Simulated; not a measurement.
# Lu2O6B2, r2SCAN with spin-orbit coupling: a self-consistent calculation at fixed positions

Program: an electronic-structure code (development build), plane waves with its own PAW datasets. The cell matches entry 2300379 of the Crystallography Open Database, at 1.045 times its volume per atom.

## Input

Lengths are in Å, energies in eV and positions fractional. Keys for the starting density, mixing and convergence are left out.

```yaml
crystal:
  lattice:
    - [2.493838, 4.31945, 0.0]
    - [-2.493838, 4.31945, 0.0]
    - [-2.493838, 1.439813, 5.483573]
  atoms:
    - { symbol: Lu, position: [0.0, 0.0, 0.0] }
    - { symbol: Lu, position: [0.5, 0.0, 0.5] }
    - { symbol: O, position: [0.9713, 0.7787, 0.75] }
    - { symbol: O, position: [0.25, 0.2213, 0.75] }
    - { symbol: O, position: [0.5287, 0.5, 0.75] }
    - { symbol: O, position: [0.0287, 0.2213, 0.25] }
    - { symbol: O, position: [0.75, 0.7787, 0.25] }
    - { symbol: O, position: [0.4713, 0.5, 0.25] }
    - { symbol: B, position: [0.25, 0.5, 0.75] }
    - { symbol: B, position: [0.75, 0.5, 0.25] }
kpoints:
  mp_grid: { grid: [4, 5, 4], shift: [0.5, 0.0, 0.5] }
magnetization:
  noncollinear: true
  spin_orbit: true
scf:
  occupations: { method: fermi_dirac }
hamiltonian:
  pseudopotentials: { kind: paw_fr }
  xc: r2scan
basis:
  ecutwfc: 500
```

## Result

- Free energy: -33179.6673 eV per cell, -3317.9667 eV per atom (its zero depends on the PAW datasets)
- Energy extrapolated to zero smearing: -33179.6673 eV per cell
- Valence electrons: 92
- k-points at the start of the run: 40
- Spin: spinor wavefunctions, with every site's spin moment under 0.01 μB

Electrons near each atom are the smooth valence density's integral over a sphere (radii in Å: Lu 1.40, O 0.95, B 1.15). The spheres may overlap, only waves up to 11 Å⁻¹ are summed, and the values aren't ionic charges.

| Atom | Electrons |
|---|---|
| Lu 1 | 22.88 |
| Lu 2 | 22.88 |
| O 3 | 5.92 |
| O 4 | 5.92 |
| O 5 | 5.92 |
| O 6 | 5.92 |
| O 7 | 5.92 |
| O 8 | 5.92 |
| B 9 | 5.14 |
| B 10 | 5.14 |

Long-wave Fourier components of the smooth valence density, as its integral over the cell times exp(-iG·r), in electrons:

| h k l | d, Å | Re | Im |
|---|---|---|---|
| 1 0 -1 | 3.824 | 28.9 | 0.00 |
| 1 1 1 | 3.824 | 28.9 | 0.00 |
| 0 1 0 | 3.824 | 28.9 | 0.00 |
| 0 1 2 | 2.978 | 42.3 | 0.00 |
| 1 0 1 | 2.978 | 42.3 | 0.00 |
| 1 1 -1 | 2.978 | 42.3 | 0.00 |
| 0 0 2 | 2.742 | 4.75 | 0.00 |
| 1 2 1 | 2.494 | 21.9 | 0.00 |
| 1 -1 -1 | 2.494 | 21.9 | 0.00 |
| 2 1 0 | 2.494 | 21.9 | 0.00 |
| 1 -1 -2 | 2.270 | -16.8 | 0.00 |
| 2 1 1 | 2.270 | -16.8 | 0.00 |
| 2 1 -1 | 2.270 | 16.8 | 0.00 |
| 1 2 0 | 2.270 | -16.8 | 0.00 |

This state isn't known to be the ground state.
